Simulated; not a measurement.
# TmSe2Na, r2SCAN: a self-consistent calculation at fixed positions

Program: an electronic-structure code (development build), plane waves with its own PAW datasets. The cell is a known structure type with other elements put in, then strained and with its atoms displaced. It was generated, and needn't be a real material.

## Input

Lengths are in Å, energies in eV and positions fractional. Keys for the starting density, mixing and convergence are left out.

```yaml
crystal:
  lattice:
    - [4.060818, 0.002546, 0.005215]
    - [-2.028204, 3.514352, 0.002409]
    - [-2.020899, 1.180345, 6.837508]
  atoms:
    - { symbol: Tm, position: [0.999799, 0.003956, 0.995835] }
    - { symbol: Se, position: [0.254649, 0.752892, 0.768251] }
    - { symbol: Se, position: [0.726287, 0.240195, 0.233574] }
    - { symbol: Na, position: [0.477329, 0.461063, 0.495492] }
kpoints:
  mp_grid: { grid: [5, 5, 3], shift: [0.5, 0.0, 0.0] }
magnetization:
  spin_polarized: false
scf:
  occupations: { method: methfessel_paxton, width: 0.0169 }
hamiltonian:
  pseudopotentials: { kind: paw }
  xc: r2scan
basis:
  ecutwfc: 500
```

## Result

- Free energy: -25373.6599 eV per cell, -6343.4150 eV per atom (its zero depends on the PAW datasets)
- Energy extrapolated to zero smearing: -25373.6597 eV per cell
- Valence electrons: 64
- k-points at the start of the run: 38
- Spin: not polarised

Electrons near each atom are the smooth valence density's integral over a sphere (radii in Å: Tm 1.40, Se 1.40, Na 1.40). The spheres may overlap, only waves up to 11 Å⁻¹ are summed, and the values aren't ionic charges.

| Atom | Electrons |
|---|---|
| Tm 1 | 20.78 |
| Se 2 | 15.13 |
| Se 3 | 15.12 |
| Na 4 | 8.26 |

Long-wave Fourier components of the smooth valence density, as its integral over the cell times exp(-iG·r), in electrons:

| h k l | d, Å | Re | Im |
|---|---|---|---|
| 0 0 1 | 6.838 | 15.8 | 0.29 |
| 1 0 0 | 3.470 | 7.85 | -1.11 |
| 1 -1 -1 | 3.464 | 8.53 | 0.85 |
| 0 1 0 | 3.463 | 11.1 | -2.10 |
| 0 0 2 | 3.419 | 0.64 | 1.55 |
| 0 1 1 | 3.329 | 0.16 | 1.53 |
| 1 -1 0 | 3.326 | 0.18 | -1.17 |
| 1 0 -1 | 3.324 | 0.17 | -1.16 |
| 1 0 1 | 2.906 | 42.9 | 2.68 |
| 1 -1 -2 | 2.898 | 42.9 | -0.39 |
| 0 1 -1 | 2.896 | 43.1 | 1.21 |
| 0 1 2 | 2.673 | 3.42 | -1.54 |
| 1 -1 1 | 2.670 | 5.11 | 1.13 |
| 1 0 -2 | 2.666 | 5.70 | -1.48 |

This state isn't known to be the ground state.
